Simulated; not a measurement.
# Nb6Tl2, r2SCAN: a self-consistent calculation at fixed positions

Program: an electronic-structure code (development build), plane waves with its own PAW datasets. The cell is strained, with displaced atoms. It was generated, and needn't be a real material.

## Input

Lengths are in Å, energies in eV and positions fractional. Keys for the starting density, mixing and convergence are left out.

```yaml
crystal:
  lattice:
    - [5.361281, 0.012065, 0.065568]
    - [0.012065, 5.438042, 0.0109]
    - [0.065568, 0.0109, 5.554344]
  atoms:
    - { symbol: Nb, position: [0.246879, 0.986939, 0.502304] }
    - { symbol: Nb, position: [0.535704, 0.729318, 0.981951] }
    - { symbol: Nb, position: [0.775351, 0.965935, 0.460032] }
    - { symbol: Nb, position: [0.426509, 0.25082, 0.993746] }
    - { symbol: Nb, position: [0.018566, 0.458258, 0.71333] }
    - { symbol: Nb, position: [0.035699, 0.532435, 0.224826] }
    - { symbol: Tl, position: [0.985536, 0.019802, 0.013749] }
    - { symbol: Tl, position: [0.528828, 0.511062, 0.537057] }
kpoints:
  mp_grid: { grid: [4, 4, 3], shift: [0.5, 0.0, 0.5] }
magnetization:
  spin_polarized: false
scf:
  occupations: { method: methfessel_paxton, width: 0.0647 }
  lower_state_search: "off"
hamiltonian:
  pseudopotentials: { kind: paw }
  xc: r2scan
basis:
  ecutwfc: 500
```

## Result

- Free energy: -50295.8656 eV per cell, -6286.9832 eV per atom (its zero depends on the PAW datasets)
- Energy extrapolated to zero smearing: -50295.8648 eV per cell
- Valence electrons: 104
- k-points at the start of the run: 24
- Spin: not polarised

Electrons near each atom are the smooth valence density's integral over a sphere (radii in Å: Nb 1.40, Tl 1.40). The spheres may overlap, only waves up to 11 Å⁻¹ are summed, and the values aren't ionic charges.

| Atom | Electrons |
|---|---|
| Nb 1 | 11.31 |
| Nb 2 | 11.27 |
| Nb 3 | 11.36 |
| Nb 4 | 11.36 |
| Nb 5 | 11.29 |
| Nb 6 | 11.29 |
| Tl 7 | 11.68 |
| Tl 8 | 11.65 |

Long-wave Fourier components of the smooth valence density, as its integral over the cell times exp(-iG·r), in electrons:

| h k l | d, Å | Re | Im |
|---|---|---|---|
| 0 0 1 | 5.553 | -0.26 | 0.53 |
| 0 1 0 | 5.438 | -1.20 | 1.84 |
| 1 0 0 | 5.360 | 3.04 | -3.19 |
| 1 0 1 | 3.904 | -0.23 | -6.72 |
| 0 1 1 | 3.893 | 3.25 | -8.18 |
| 0 1 -1 | 3.878 | -3.79 | 1.13 |
| 1 1 0 | 3.826 | -3.37 | -0.91 |
| 1 0 -1 | 3.811 | -2.15 | 1.88 |
| 1 -1 0 | 3.809 | 10.1 | 4.03 |
| 1 1 1 | 3.180 | 3.64 | 2.26 |
| 1 -1 1 | 3.162 | 3.21 | 4.23 |
| 1 1 -1 | 3.122 | -9.90 | 1.34 |
| 1 -1 -1 | 3.120 | 4.87 | 1.33 |
| 0 0 2 | 2.776 | 24.4 | -3.82 |

This state isn't known to be the ground state.
